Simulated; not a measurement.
# ZnAgK3, PBEsol: a self-consistent calculation at fixed positions

Program: an electronic-structure code (development build), plane waves with its own PAW datasets. The cell is a known structure type with other elements put in, at an estimated volume. It was generated, and needn't be a real material.

## Input

Lengths are in Å, energies in eV and positions fractional. Keys for the starting density, mixing and convergence are left out.

```yaml
crystal:
  lattice:
    - [5.056103, 0.0, 0.0]
    - [0.0, 5.056103, 0.0]
    - [0.0, 0.0, 5.056103]
  atoms:
    - { symbol: Zn, position: [0.5, 0.5, 0.5] }
    - { symbol: Ag, position: [0.0, 0.0, 0.0] }
    - { symbol: K, position: [0.5, 0.5, 0.0] }
    - { symbol: K, position: [0.0, 0.5, 0.5] }
    - { symbol: K, position: [0.5, 0.0, 0.5] }
kpoints:
  mp_grid: { grid: [4, 4, 4], shift: [0.5, 0.5, 0.5] }
magnetization:
  spin_polarized: false
scf:
  occupations: { method: fermi_dirac }
  lower_state_search: "off"
hamiltonian:
  pseudopotentials: { kind: paw }
  xc: pbesol
basis:
  ecutwfc: 420
```

## Result

- Free energy: -15345.8502 eV per cell, -3069.1700 eV per atom (its zero depends on the PAW datasets)
- Energy extrapolated to zero smearing: -15345.7765 eV per cell
- Valence electrons: 58
- k-points at the start of the run: 4
- Spin: not polarised

Electrons near each atom are the smooth valence density's integral over a sphere (radii in Å: Zn 1.40, Ag 1.40, K 1.40). The spheres may overlap, only waves up to 11 Å⁻¹ are summed, and the values aren't ionic charges.

| Atom | Electrons |
|---|---|
| Zn 1 | 11.56 |
| Ag 2 | 17.98 |
| K 3 | 8.05 |
| K 4 | 8.05 |
| K 5 | 8.05 |

Long-wave Fourier components of the smooth valence density, as its integral over the cell times exp(-iG·r), in electrons:

| h k l | d, Å | Re | Im |
|---|---|---|---|
| 0 0 1 | 5.056 | -1.11 | 0.00 |
| 0 1 0 | 5.056 | -1.11 | 0.00 |
| 1 0 0 | 5.056 | -1.11 | 0.00 |
| 0 1 1 | 3.575 | 17.7 | 0.00 |
| 0 1 -1 | 3.575 | 17.7 | 0.00 |
| 1 0 1 | 3.575 | 17.7 | 0.00 |
| 1 0 -1 | 3.575 | 17.7 | 0.00 |
| 1 1 0 | 3.575 | 17.7 | 0.00 |
| 1 -1 0 | 3.575 | 17.7 | 0.00 |
| 1 1 1 | 2.919 | 18.7 | 0.00 |
| 1 1 -1 | 2.919 | 18.7 | 0.00 |
| 1 -1 1 | 2.919 | 18.7 | 0.00 |
| 1 -1 -1 | 2.919 | 18.7 | 0.00 |
| 0 0 2 | 2.528 | 31.1 | 0.00 |

This state isn't known to be the ground state.
